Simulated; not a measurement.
# VAs, r2SCAN: a self-consistent calculation at fixed positions

Program: an electronic-structure code (development build), plane waves with its own PAW datasets. The cell is a known structure type with other elements put in, at an estimated volume. It was generated, and needn't be a real material.

## Input

Lengths are in Å, energies in eV and positions fractional. Keys for the starting density, mixing and convergence are left out.

```yaml
crystal:
  lattice:
    - [0.0, 2.55470999, 2.55470999]
    - [2.55470999, 0.0, 2.55470999]
    - [2.55470999, 2.55470999, 0.0]
  atoms:
    - { symbol: V, position: [0.0, 0.0, 0.0], spin: 2.0 }
    - { symbol: As, position: [0.5, 0.5, 0.5] }
kpoints:
  mp_grid: { grid: [6, 6, 6], shift: [0.0, 0.0, 0.0] }
magnetization:
  spin_polarized: true
scf:
  occupations: { method: fermi_dirac }
hamiltonian:
  pseudopotentials: { kind: paw }
  xc: r2scan
basis:
  ecutwfc: 500
```

## Result

- Free energy: -7782.4797 eV per cell, -3891.2398 eV per atom (its zero depends on the PAW datasets)
- Energy extrapolated to zero smearing: -7782.4469 eV per cell
- Valence electrons: 28
- k-points at the start of the run: 16
- Spin: collinear
- Total spin moment of the cell: about 1.9 μB

Electrons near each atom are the smooth valence density's integral over a sphere (radii in Å: V 1.40, As 1.40). The spheres may overlap, only waves up to 11 Å⁻¹ are summed, and the values aren't ionic charges. The spin moments are the program's own, from other spheres that don't overlap.

| Atom | Electrons | Spin moment, μB |
|---|---|---|
| V 1 | 12.18 | 1.89 |
| As 2 | 14.42 | -0.16 |

Long-wave Fourier components of the smooth valence density, as the integral over the cell of the density times exp(-iG·r), in electrons:

| h k l | d, Å | Re | Im |
|---|---|---|---|
| 0 0 1 | 2.950 | -1.75 | 0.00 |
| 0 1 0 | 2.950 | -1.75 | 0.00 |
| 1 0 0 | 2.950 | -1.75 | 0.00 |
| 1 1 1 | 2.950 | -1.75 | 0.00 |
| 0 1 1 | 2.555 | 16.3 | 0.00 |
| 1 0 1 | 2.555 | 16.3 | 0.00 |
| 1 1 0 | 2.555 | 16.3 | 0.00 |
| 0 1 -1 | 1.806 | 11.4 | 0.00 |
| 1 0 -1 | 1.806 | 11.4 | 0.00 |
| 1 1 2 | 1.806 | 11.4 | 0.00 |
| 1 -1 0 | 1.806 | 11.4 | 0.00 |
| 1 2 1 | 1.806 | 11.4 | 0.00 |
| 2 1 1 | 1.806 | 11.4 | 0.00 |
| 0 1 2 | 1.540 | -1.25 | 0.00 |

This state isn't known to be the ground state.
